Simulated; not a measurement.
# Pb2Cs2Cd4Br2, PBE: a self-consistent calculation at fixed positions

Program: an electronic-structure code (development build), plane waves with its own PAW datasets. The cell is a known structure type with other elements put in, then strained and with its atoms displaced. It was generated, and needn't be a real material.

## Input

Lengths are in Å, energies in eV and positions fractional. Keys for the starting density, mixing and convergence are left out.

```yaml
crystal:
  lattice:
    - [5.475905, -0.006734, -0.002622]
    - [-0.018174, 14.756117, -0.003614]
    - [-0.200625, -0.000973, 4.974712]
  atoms:
    - { symbol: Pb, position: [0.011604, 0.011219, 0.492702] }
    - { symbol: Pb, position: [0.997992, 0.496132, 0.492137] }
    - { symbol: Cs, position: [0.332005, 0.249373, 0.480475] }
    - { symbol: Cs, position: [0.638251, 0.752334, 0.515717] }
    - { symbol: Cd, position: [0.062482, 0.161693, 0.998201] }
    - { symbol: Cd, position: [0.995342, 0.657349, 0.962364] }
    - { symbol: Cd, position: [0.025866, 0.854909, 0.987775] }
    - { symbol: Cd, position: [0.029428, 0.340366, 0.003655] }
    - { symbol: Br, position: [0.527141, 0.017677, 0.377872] }
    - { symbol: Br, position: [0.57136, 0.537165, 0.462794] }
kpoints:
  mp_grid: { grid: [4, 2, 4], shift: [0.5, 0.5, 0.5] }
magnetization:
  spin_polarized: false
scf:
  occupations: { method: gaussian, width: 0.0678 }
  lower_state_search: "off"
hamiltonian:
  pseudopotentials: { kind: paw }
  xc: pbe
basis:
  ecutwfc: 420
```

## Result

- Free energy: -73738.2931 eV per cell, -7373.8293 eV per atom (its zero depends on the PAW datasets)
- Energy extrapolated to zero smearing: -73738.2835 eV per cell
- Valence electrons: 140
- k-points at the start of the run: 16
- Spin: not polarised

Electrons near each atom are the smooth valence density's integral over a sphere (radii in Å: Pb 1.40, Cs 1.40, Cd 1.40, Br 1.40). The spheres may overlap, only waves up to 11 Å⁻¹ are summed, and the values aren't ionic charges.

| Atom | Electrons |
|---|---|
| Pb 1 | 11.97 |
| Pb 2 | 12.07 |
| Cs 3 | 6.74 |
| Cs 4 | 6.71 |
| Cd 5 | 18.76 |
| Cd 6 | 18.67 |
| Cd 7 | 18.66 |
| Cd 8 | 18.74 |
| Br 9 | 6.11 |
| Br 10 | 6.23 |

Long-wave Fourier components of the smooth valence density, as its integral over the cell times exp(-iG·r), in electrons:

| h k l | d, Å | Re | Im |
|---|---|---|---|
| 0 1 0 | 14.756 | 1.29 | -1.79 |
| 0 2 0 | 7.378 | -6.33 | -3.97 |
| 1 0 0 | 5.471 | 73.5 | -10.4 |
| 1 -1 0 | 5.134 | 16.2 | -3.50 |
| 1 1 0 | 5.126 | -17.1 | -8.32 |
| 0 0 1 | 4.975 | 25.9 | -0.82 |
| 0 3 0 | 4.919 | 1.44 | 4.45 |
| 0 1 -1 | 4.715 | 7.97 | 1.98 |
| 0 1 1 | 4.713 | -3.70 | -4.67 |
| 1 -2 0 | 4.400 | -7.42 | 3.38 |
| 1 2 0 | 4.390 | -5.54 | 10.6 |
| 0 2 -1 | 4.126 | -42.1 | 11.1 |
| 0 2 1 | 4.124 | -38.9 | -1.66 |
| 1 0 -1 | 3.758 | 52.0 | -19.1 |

This state isn't known to be the ground state.
